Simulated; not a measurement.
# CrCe, PBE: a self-consistent calculation at fixed positions

Program: an electronic-structure code (development build), plane waves with its own PAW datasets. The cell is a known structure type with other elements put in, at an estimated volume. It was generated, and needn't be a real material.

## Input

Lengths are in Å, energies in eV and positions fractional. Keys for the starting density, mixing and convergence are left out.

```yaml
crystal:
  lattice:
    - [3.428398, 0.0, 0.0]
    - [0.0, 3.428398, 0.0]
    - [0.0, 0.0, 3.428398]
  atoms:
    - { symbol: Cr, position: [0.0, 0.0, 0.0] }
    - { symbol: Ce, position: [0.5, 0.5, 0.5] }
kpoints:
  mp_grid: { grid: [5, 5, 5], shift: [0.5, 0.5, 0.5] }
magnetization:
  spin_polarized: false
scf:
  occupations: { method: fermi_dirac }
  lower_state_search: "off"
hamiltonian:
  pseudopotentials: { kind: paw }
  xc: pbe
basis:
  ecutwfc: 420
```

## Result

- Free energy: -9952.1161 eV per cell, -4976.0580 eV per atom (its zero depends on the PAW datasets)
- Energy extrapolated to zero smearing: -9952.0099 eV per cell
- Valence electrons: 26
- k-points at the start of the run: 10
- Spin: not polarised

Electrons near each atom are the smooth valence density's integral over a sphere (radii in Å: Cr 1.40, Ce 1.40). The spheres may overlap, only waves up to 11 Å⁻¹ are summed, and the values aren't ionic charges.

| Atom | Electrons |
|---|---|
| Cr 1 | 13.32 |
| Ce 2 | 9.59 |

Long-wave Fourier components of the smooth valence density, as its integral over the cell times exp(-iG·r), in electrons:

| h k l | d, Å | Re | Im |
|---|---|---|---|
| 0 0 1 | 3.428 | 4.58 | 0.00 |
| 0 1 0 | 3.428 | 4.58 | 0.00 |
| 1 0 0 | 3.428 | 4.58 | 0.00 |
| 0 1 1 | 2.424 | 10.8 | 0.00 |
| 0 1 -1 | 2.424 | 10.8 | 0.00 |
| 1 0 1 | 2.424 | 10.8 | 0.00 |
| 1 0 -1 | 2.424 | 10.8 | 0.00 |
| 1 1 0 | 2.424 | 10.8 | 0.00 |
| 1 -1 0 | 2.424 | 10.8 | 0.00 |
| 1 1 1 | 1.979 | 5.07 | 0.00 |
| 1 1 -1 | 1.979 | 5.07 | 0.00 |
| 1 -1 1 | 1.979 | 5.07 | 0.00 |
| 1 -1 -1 | 1.979 | 5.07 | 0.00 |
| 0 0 2 | 1.714 | 5.91 | 0.00 |

This state isn't known to be the ground state.
